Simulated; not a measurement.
# Hg2S2Cd, a composed functional: a self-consistent calculation at fixed positions

Program: an electronic-structure code (development build), plane waves with its own PAW datasets. The cell is a crystal's, with a point defect. It was generated, and needn't be a real material.

## Input

Lengths are in Å, energies in eV and positions fractional. Keys for the starting density, mixing and convergence are left out.

```yaml
crystal:
  lattice:
    - [4.33093, 0.000117, -0.000342]
    - [1.616895, 4.01814, -6.5e-05]
    - [-1.097909, 2.184583, 7.733353]
  atoms:
    - { symbol: Hg, position: [0.923417, 0.031704, 0.013566] }
    - { symbol: Hg, position: [0.456437, 0.982825, 0.510488] }
    - { symbol: S, position: [0.720509, 0.485488, 0.246963] }
    - { symbol: S, position: [0.261488, 0.489497, 0.766569] }
    - { symbol: Cd, position: [0.359203, 0.317865, 0.173995] }
kpoints:
  mp_grid: { grid: [5, 5, 3], shift: [0.0, 0.5, 0.0] }
magnetization:
  spin_polarized: false
scf:
  occupations: { method: fermi_dirac }
  lower_state_search: "off"
hamiltonian:
  pseudopotentials: { kind: paw }
  xc: { exchange: r2scan, correlation: pbe }
basis:
  ecutwfc: 500
```

## Result

- Free energy: -37728.9694 eV per cell, -7545.7939 eV per atom (its zero depends on the PAW datasets)
- Energy extrapolated to zero smearing: -37728.9277 eV per cell
- Valence electrons: 72
- k-points at the start of the run: 38
- Spin: not polarised

Electrons near each atom are the smooth valence density's integral over a sphere (radii in Å: Hg 1.40, S 1.32, Cd 1.40). The spheres may overlap, only waves up to 11 Å⁻¹ are summed, and the values aren't ionic charges.

| Atom | Electrons |
|---|---|
| Hg 1 | 18.47 |
| Hg 2 | 18.41 |
| S 3 | 5.61 |
| S 4 | 5.00 |
| Cd 5 | 19.11 |

Long-wave Fourier components of the smooth valence density, as its integral over the cell times exp(-iG·r), in electrons:

| h k l | d, Å | Re | Im |
|---|---|---|---|
| 0 0 1 | 7.733 | 9.14 | -16.8 |
| 0 1 1 | 3.910 | -16.6 | -5.58 |
| 1 0 0 | 3.909 | -11.9 | -9.17 |
| 0 1 0 | 3.867 | 15.5 | -15.9 |
| 1 0 -1 | 3.867 | 25.2 | -2.03 |
| 0 0 2 | 3.867 | 13.1 | -16.4 |
| 1 1 0 | 3.586 | -5.14 | 12.0 |
| 1 1 1 | 3.305 | 28.6 | 17.6 |
| 1 1 -1 | 3.204 | 15.9 | 11.7 |
| 0 1 2 | 3.204 | 24.1 | 7.04 |
| 1 0 1 | 3.204 | 17.1 | 10.8 |
| 1 0 -2 | 3.135 | 12.1 | 1.83 |
| 0 1 -1 | 3.134 | 8.33 | -14.4 |
| 1 1 2 | 2.684 | 11.4 | -3.59 |

This state isn't known to be the ground state.
